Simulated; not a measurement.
# Nb4B8Co4, PBE: a self-consistent calculation at fixed positions

Program: an electronic-structure code (development build), plane waves with its own PAW datasets. The cell is strained, with displaced atoms. It was generated, and needn't be a real material.

## Input

Lengths are in Å, energies in eV and positions fractional. Keys for the starting density, mixing and convergence are left out.

```yaml
crystal:
  lattice:
    - [6.060243, -0.004578, -0.052769]
    - [-0.002364, 3.120211, 0.02058]
    - [-0.07157, 0.054066, 8.198485]
  atoms:
    - { symbol: Nb, position: [0.137367, 0.244081, 0.130765] }
    - { symbol: Nb, position: [0.369525, 0.759187, 0.626168] }
    - { symbol: Nb, position: [0.63611, 0.24192, 0.368238] }
    - { symbol: Nb, position: [0.864638, 0.748995, 0.869128] }
    - { symbol: B, position: [0.16854, 0.244712, 0.810602] }
    - { symbol: B, position: [0.32869, 0.763045, 0.309196] }
    - { symbol: B, position: [0.675108, 0.251241, 0.689819] }
    - { symbol: B, position: [0.832099, 0.739165, 0.192449] }
    - { symbol: B, position: [0.231925, 0.237884, 0.406336] }
    - { symbol: B, position: [0.260706, 0.746655, 0.903848] }
    - { symbol: B, position: [0.741211, 0.26302, 0.100168] }
    - { symbol: B, position: [0.759355, 0.749972, 0.599026] }
    - { symbol: Co, position: [0.994828, 0.240361, 0.617818] }
    - { symbol: Co, position: [0.501523, 0.75047, 0.118538] }
    - { symbol: Co, position: [0.493132, 0.261687, 0.87563] }
    - { symbol: Co, position: [0.003895, 0.752757, 0.379708] }
kpoints:
  mp_grid: { grid: [3, 6, 3], shift: [0.5, 0.0, 0.5] }
magnetization:
  spin_polarized: false
scf:
  occupations: { method: fermi_dirac }
  lower_state_search: "off"
hamiltonian:
  pseudopotentials: { kind: paw }
  xc: pbe
basis:
  ecutwfc: 420
```

## Result

- Free energy: -39969.8392 eV per cell, -2498.1150 eV per atom (its zero depends on the PAW datasets)
- Energy extrapolated to zero smearing: -39969.6723 eV per cell
- Valence electrons: 144
- k-points at the start of the run: 28
- Spin: not polarised

Electrons near each atom are the smooth valence density's integral over a sphere (radii in Å: Nb 1.40, B 1.15, Co 1.39). The spheres may overlap, only waves up to 11 Å⁻¹ are summed, and the values aren't ionic charges.

| Atom | Electrons |
|---|---|
| Nb 1 | 11.58 |
| Nb 2 | 11.55 |
| Nb 3 | 11.57 |
| Nb 4 | 11.56 |
| B 5 | 3.42 |
| B 6 | 3.39 |
| B 7 | 3.46 |
| B 8 | 3.48 |
| B 9 | 3.24 |
| B 10 | 3.22 |
| B 11 | 3.21 |
| B 12 | 3.27 |
| Co 13 | 17.65 |
| Co 14 | 17.60 |
| Co 15 | 17.63 |
| Co 16 | 17.72 |

Long-wave Fourier components of the smooth valence density, as its integral over the cell times exp(-iG·r), in electrons:

| h k l | d, Å | Re | Im |
|---|---|---|---|
| 0 0 1 | 8.197 | -0.59 | -0.04 |
| 1 0 0 | 6.059 | -0.05 | -0.19 |
| 1 0 -1 | 4.914 | -24.4 | 0.03 |
| 1 0 1 | 4.833 | -25.0 | -1.10 |
| 0 0 2 | 4.098 | -2.07 | 0.00 |
| 1 0 -2 | 3.423 | 12.0 | -1.00 |
| 1 0 2 | 3.368 | -10.8 | -0.24 |
| 0 1 0 | 3.120 | 1.12 | 0.06 |
| 2 0 0 | 3.030 | 38.7 | 1.06 |
| 0 1 1 | 2.929 | 15.0 | -0.17 |
| 0 1 -1 | 2.903 | -19.0 | 0.81 |
| 2 0 -1 | 2.858 | 16.1 | -0.16 |
| 2 0 1 | 2.826 | -17.0 | 0.92 |
| 1 -1 0 | 2.775 | 1.51 | -0.36 |

This state isn't known to be the ground state.
